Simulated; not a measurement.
# Li, a composed functional: a self-consistent calculation at fixed positions

Program: an electronic-structure code (development build), plane waves with its own PAW datasets. The cell matches entry 9008473 of the Crystallography Open Database, at 0.998 times its volume per atom.

## Input

Lengths are in Å, energies in eV and positions fractional. Keys for the starting density, mixing and convergence are left out.

```yaml
crystal:
  lattice:
    - [0.0, 2.20076566, 2.20076566]
    - [2.20076566, 0.0, 2.20076566]
    - [2.20076566, 2.20076566, 0.0]
  atoms:
    - { symbol: Li, position: [0.0, 0.0, 0.0] }
kpoints:
  mp_grid: { grid: [7, 7, 7], shift: [0.0, 0.0, 0.0] }
magnetization:
  spin_polarized: false
scf:
  occupations: { method: fermi_dirac }
  lower_state_search: "off"
hamiltonian:
  pseudopotentials: { kind: paw }
  xc: { exchange: r2scan, correlation: pbesol }
basis:
  ecutwfc: 500
```

## Result

- Free energy: -205.5560 eV per cell, -205.5560 eV per atom (its zero depends on the PAW datasets)
- Energy extrapolated to zero smearing: -205.5526 eV per cell
- Valence electrons: 3
- k-points at the start of the run: 20
- Spin: not polarised

Electrons near each atom are the smooth valence density's integral over a sphere (radii in Å: Li 1.40). The spheres may overlap, only waves up to 11 Å⁻¹ are summed, and the values aren't ionic charges.

| Atom | Electrons |
|---|---|
| Li 1 | 2.48 |

Long-wave Fourier components of the smooth valence density, as its integral over the cell times exp(-iG·r), in electrons:

| h k l | d, Å | Re | Im |
|---|---|---|---|
| 0 0 1 | 2.541 | 1.64 | 0.00 |
| 0 1 0 | 2.541 | 1.64 | 0.00 |
| 1 0 0 | 2.541 | 1.64 | 0.00 |
| 1 1 1 | 2.541 | 1.64 | 0.00 |
| 0 1 1 | 2.201 | 1.57 | 0.00 |
| 1 0 1 | 2.201 | 1.57 | 0.00 |
| 1 1 0 | 2.201 | 1.57 | 0.00 |
| 0 1 -1 | 1.556 | 1.29 | 0.00 |
| 1 0 -1 | 1.556 | 1.29 | 0.00 |
| 1 1 2 | 1.556 | 1.29 | 0.00 |
| 1 2 1 | 1.556 | 1.29 | 0.00 |
| 1 -1 0 | 1.556 | 1.29 | 0.00 |
| 2 1 1 | 1.556 | 1.29 | 0.00 |
| 0 1 2 | 1.327 | 1.10 | 0.00 |

This state isn't known to be the ground state.
